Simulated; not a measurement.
# Cr6Pt2, PBE: a self-consistent calculation at fixed positions

Program: an electronic-structure code (development build), plane waves with its own PAW datasets. The cell is strained, with displaced atoms. It was generated, and needn't be a real material.

## Input

Lengths are in Å, energies in eV and positions fractional. Keys for the starting density, mixing and convergence are left out.

```yaml
crystal:
  lattice:
    - [4.767074, -0.0306, -0.01005]
    - [-0.0306, 4.720817, 0.031086]
    - [-0.01005, 0.031086, 4.774921]
  atoms:
    - { symbol: Cr, position: [0.264336, 0.006353, 0.502279] }
    - { symbol: Cr, position: [0.485633, 0.769262, 0.999461] }
    - { symbol: Cr, position: [0.738344, 0.999934, 0.502639] }
    - { symbol: Cr, position: [0.494216, 0.256191, 0.994154] }
    - { symbol: Cr, position: [0.998905, 0.511343, 0.749184] }
    - { symbol: Cr, position: [0.990246, 0.504608, 0.255858] }
    - { symbol: Pt, position: [0.003329, 0.996823, 0.013082] }
    - { symbol: Pt, position: [0.506697, 0.490198, 0.481466] }
kpoints:
  mp_grid: { grid: [4, 4, 4], shift: [0.5, 0.0, 0.0] }
magnetization:
  spin_polarized: false
scf:
  occupations: { method: gaussian, width: 0.0478 }
  lower_state_search: "off"
hamiltonian:
  pseudopotentials: { kind: paw }
  xc: pbe
basis:
  ecutwfc: 420
```

## Result

- Free energy: -45312.1355 eV per cell, -5664.0169 eV per atom (its zero depends on the PAW datasets)
- Energy extrapolated to zero smearing: -45312.1218 eV per cell
- Valence electrons: 120
- k-points at the start of the run: 32
- Spin: not polarised

Electrons near each atom are the smooth valence density's integral over a sphere (radii in Å: Cr 1.40, Pt 1.40). The spheres may overlap, only waves up to 11 Å⁻¹ are summed, and the values aren't ionic charges.

| Atom | Electrons |
|---|---|
| Cr 1 | 13.69 |
| Cr 2 | 13.68 |
| Cr 3 | 13.68 |
| Cr 4 | 13.68 |
| Cr 5 | 13.59 |
| Cr 6 | 13.68 |
| Pt 7 | 17.27 |
| Pt 8 | 17.31 |

Long-wave Fourier components of the smooth valence density, as the integral over the cell of the density times exp(-iG·r), in electrons:

| h k l | d, Å | Re | Im |
|---|---|---|---|
| 0 0 1 | 4.775 | -0.45 | -2.04 |
| 1 0 0 | 4.767 | -1.89 | -0.36 |
| 0 1 0 | 4.720 | 1.02 | 0.03 |
| 1 0 -1 | 3.380 | 4.27 | -2.08 |
| 0 1 1 | 3.379 | 4.68 | 2.03 |
| 1 -1 0 | 3.376 | 1.04 | -3.66 |
| 1 0 1 | 3.366 | 5.41 | -2.08 |
| 0 1 -1 | 3.335 | 4.89 | 0.56 |
| 1 1 0 | 3.333 | 1.27 | 0.61 |
| 1 -1 -1 | 2.772 | 0.35 | 2.51 |
| 1 1 1 | 2.741 | 0.82 | -2.24 |
| 1 -1 1 | 2.741 | 0.37 | -1.48 |
| 1 1 -1 | 2.725 | 3.09 | 1.73 |
| 0 0 2 | 2.387 | 32.1 | 1.20 |

This state isn't known to be the ground state. Spin polarisation was switched off, and a magnetic state may lie much lower.
